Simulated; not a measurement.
# Li2Si2H8Re, a composed functional: a self-consistent calculation at fixed positions

Program: an electronic-structure code (development build), plane waves with its own PAW datasets. The cell is a crystal's, with a point defect. It was generated, and needn't be a real material.

## Input

Lengths are in Å, energies in eV and positions fractional. Keys for the starting density, mixing and convergence are left out.

```yaml
crystal:
  lattice:
    - [2.273072, 4.212004, -0.062663]
    - [-2.434708, 4.305324, 0.038535]
    - [-0.164733, -0.022676, 7.89237]
  atoms:
    - { symbol: Li, position: [0.356279, 0.302063, 0.002054] }
    - { symbol: Li, position: [0.656785, 0.651539, 0.47877] }
    - { symbol: Si, position: [0.321216, 0.345756, 0.56536] }
    - { symbol: Si, position: [0.648477, 0.697398, 0.086028] }
    - { symbol: H, position: [0.338067, 0.328069, 0.412769] }
    - { symbol: H, position: [0.676871, 0.659805, 0.895342] }
    - { symbol: H, position: [0.198782, 0.177171, 0.644985] }
    - { symbol: H, position: [0.794039, 0.404622, 0.137731] }
    - { symbol: H, position: [0.59196, 0.151226, 0.634953] }
    - { symbol: H, position: [0.781656, 0.816925, 0.134297] }
    - { symbol: H, position: [0.241507, 0.592606, 0.623376] }
    - { symbol: H, position: [0.3908, 0.814919, 0.119889] }
    - { symbol: Re, position: [0.896034, 0.009948, 0.300809] }
kpoints:
  mp_grid: { grid: [5, 4, 3], shift: [0.5, 0.5, 0.0] }
magnetization:
  spin_polarized: false
scf:
  occupations: { method: methfessel_paxton, width: 0.0309 }
  lower_state_search: "off"
hamiltonian:
  pseudopotentials: { kind: paw }
  xc:
    exchange: { pbe: { weight: 1.0, kappa: 1.201, mu: 0.1074 } }
    correlation: pbe
basis:
  ecutwfc: 420
```

## Result

- Free energy: -12442.1160 eV per cell, -957.0858 eV per atom (its zero depends on the PAW datasets)
- Energy extrapolated to zero smearing: -12442.1159 eV per cell
- Valence electrons: 37
- k-points at the start of the run: 30
- Spin: not polarised

Electrons near each atom are the smooth valence density's integral over a sphere (radii in Å: Li 1.40, Si 1.40, H 0.66, Re 1.40). The spheres may overlap, only waves up to 11 Å⁻¹ are summed, and the values aren't ionic charges.

| Atom | Electrons |
|---|---|
| Li 1 | 2.37 |
| Li 2 | 2.53 |
| Si 3 | 5.09 |
| Si 4 | 5.06 |
| H 5 | 0.86 |
| H 6 | 0.69 |
| H 7 | 0.75 |
| H 8 | 0.84 |
| H 9 | 0.88 |
| H 10 | 0.97 |
| H 11 | 0.92 |
| H 12 | 0.98 |
| Re 13 | 13.24 |

Long-wave Fourier components of the smooth valence density, as its integral over the cell times exp(-iG·r), in electrons:

| h k l | d, Å | Re | Im |
|---|---|---|---|
| 0 0 1 | 7.887 | -4.61 | -13.8 |
| 1 1 0 | 4.256 | 3.69 | 5.94 |
| 0 1 0 | 4.186 | 6.46 | -0.62 |
| 1 0 0 | 4.050 | 2.48 | 6.47 |
| 0 0 2 | 3.943 | -2.10 | 0.28 |
| 1 1 -1 | 3.756 | -6.05 | 4.16 |
| 0 1 1 | 3.751 | -0.43 | -7.39 |
| 1 1 1 | 3.735 | 0.15 | -11.1 |
| 1 0 -1 | 3.662 | -10.7 | 7.11 |
| 0 1 -1 | 3.646 | -3.82 | 10.8 |
| 1 0 1 | 3.545 | 5.26 | -6.98 |
| 0 1 2 | 2.921 | -8.79 | 4.59 |
| 1 1 -2 | 2.903 | -5.42 | -7.51 |
| 1 0 -2 | 2.883 | -4.32 | -8.42 |

This state isn't known to be the ground state.
